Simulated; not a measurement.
# S12P4Hg4, PBE: a self-consistent calculation at fixed positions

Program: an electronic-structure code (development build), plane waves with its own PAW datasets. The cell is a slab in vacuum. It was generated, and needn't be a real material.

## Input

Lengths are in Å, energies in eV and positions fractional. Keys for the starting density, mixing and convergence are left out.

```yaml
crystal:
  lattice:
    - [6.40005, 0.0, 0.0]
    - [0.505195, -7.077477, 0.0]
    - [0.0, 0.0, 23.87344723]
  atoms:
    - { symbol: S, position: [0.299021, 0.827436, 0.29363618] }
    - { symbol: S, position: [0.79564, 0.112947, 0.51453331] }
    - { symbol: S, position: [0.195786, 0.454196, 0.48567529] }
    - { symbol: S, position: [0.713689, 0.750188, 0.70636383] }
    - { symbol: S, position: [0.093609, 0.345729, 0.34136659] }
    - { symbol: S, position: [0.604915, 0.634507, 0.56790194] }
    - { symbol: S, position: [0.374263, 0.944584, 0.43733082] }
    - { symbol: S, position: [0.898326, 0.238075, 0.66086637] }
    - { symbol: S, position: [0.890645, 0.858931, 0.39195578] }
    - { symbol: S, position: [0.390293, 0.158059, 0.615507] }
    - { symbol: S, position: [0.621106, 0.420626, 0.39109198] }
    - { symbol: S, position: [0.115847, 0.715882, 0.61225256] }
    - { symbol: P, position: [0.204654, 0.797112, 0.37959617] }
    - { symbol: P, position: [0.717718, 0.091045, 0.60055794] }
    - { symbol: P, position: [0.302664, 0.492239, 0.3988564] }
    - { symbol: P, position: [0.793804, 0.78914, 0.62008652] }
    - { symbol: Hg, position: [0.821254, 0.585459, 0.47291415] }
    - { symbol: Hg, position: [0.320643, 0.884362, 0.69309928] }
    - { symbol: Hg, position: [0.691279, 0.710164, 0.30181585] }
    - { symbol: Hg, position: [0.189813, 0.977836, 0.52577742] }
kpoints:
  mp_grid: { grid: [3, 3, 1], shift: [0.0, 0.0, 0.0] }
magnetization:
  spin_polarized: false
scf:
  occupations: { method: fermi_dirac }
hamiltonian:
  pseudopotentials: { kind: paw }
  xc: pbe
basis:
  ecutwfc: 420
efield:
  axis: 3
  dipole_correction: true
```

## Result

- Free energy: -69101.1963 eV per cell, -3455.0598 eV per atom (its zero depends on the PAW datasets)
- Energy extrapolated to zero smearing: -69101.1243 eV per cell
- Valence electrons: 172
- k-points at the start of the run: 5
- Spin: not polarised

Electrons near each atom are the smooth valence density's integral over a sphere (radii in Å: S 1.32, P 1.39, Hg 1.40). The spheres may overlap, only waves up to 11 Å⁻¹ are summed, and the values aren't ionic charges.

| Atom | Electrons |
|---|---|
| S 1 | 5.22 |
| S 2 | 5.28 |
| S 3 | 5.24 |
| S 4 | 5.22 |
| S 5 | 5.12 |
| S 6 | 5.29 |
| S 7 | 5.39 |
| S 8 | 5.17 |
| S 9 | 5.34 |
| S 10 | 5.23 |
| S 11 | 5.31 |
| S 12 | 5.29 |
| P 13 | 5.20 |
| P 14 | 5.05 |
| P 15 | 4.95 |
| P 16 | 5.16 |
| Hg 17 | 18.48 |
| Hg 18 | 18.40 |
| Hg 19 | 18.39 |
| Hg 20 | 18.49 |

Long-wave Fourier components of the smooth valence density, as its integral over the cell times exp(-iG·r), in electrons:

| h k l | d, Å | Re | Im |
|---|---|---|---|
| 0 0 1 | 23.873 | -118 | 0.15 |
| 0 0 2 | 11.937 | 18.2 | -0.99 |
| 0 0 3 | 7.958 | 22.6 | 0.59 |
| 0 1 0 | 7.077 | 13.5 | 49.7 |
| 0 1 1 | 6.786 | 1.07 | 1.91 |
| 0 1 -1 | 6.786 | -14.1 | -50.9 |
| 1 0 0 | 6.384 | 1.67 | 0.23 |
| 1 0 1 | 6.167 | 7.75 | -0.62 |
| 1 0 -1 | 6.167 | -26.2 | 2.13 |
| 0 1 2 | 6.088 | -11.6 | -44.4 |
| 0 1 -2 | 6.088 | 1.49 | 12.5 |
| 0 0 4 | 5.968 | 9.35 | 2.27 |
| 1 0 2 | 5.629 | 7.34 | 0.29 |
| 1 0 -2 | 5.629 | 33.0 | -3.73 |

This state isn't known to be the ground state.
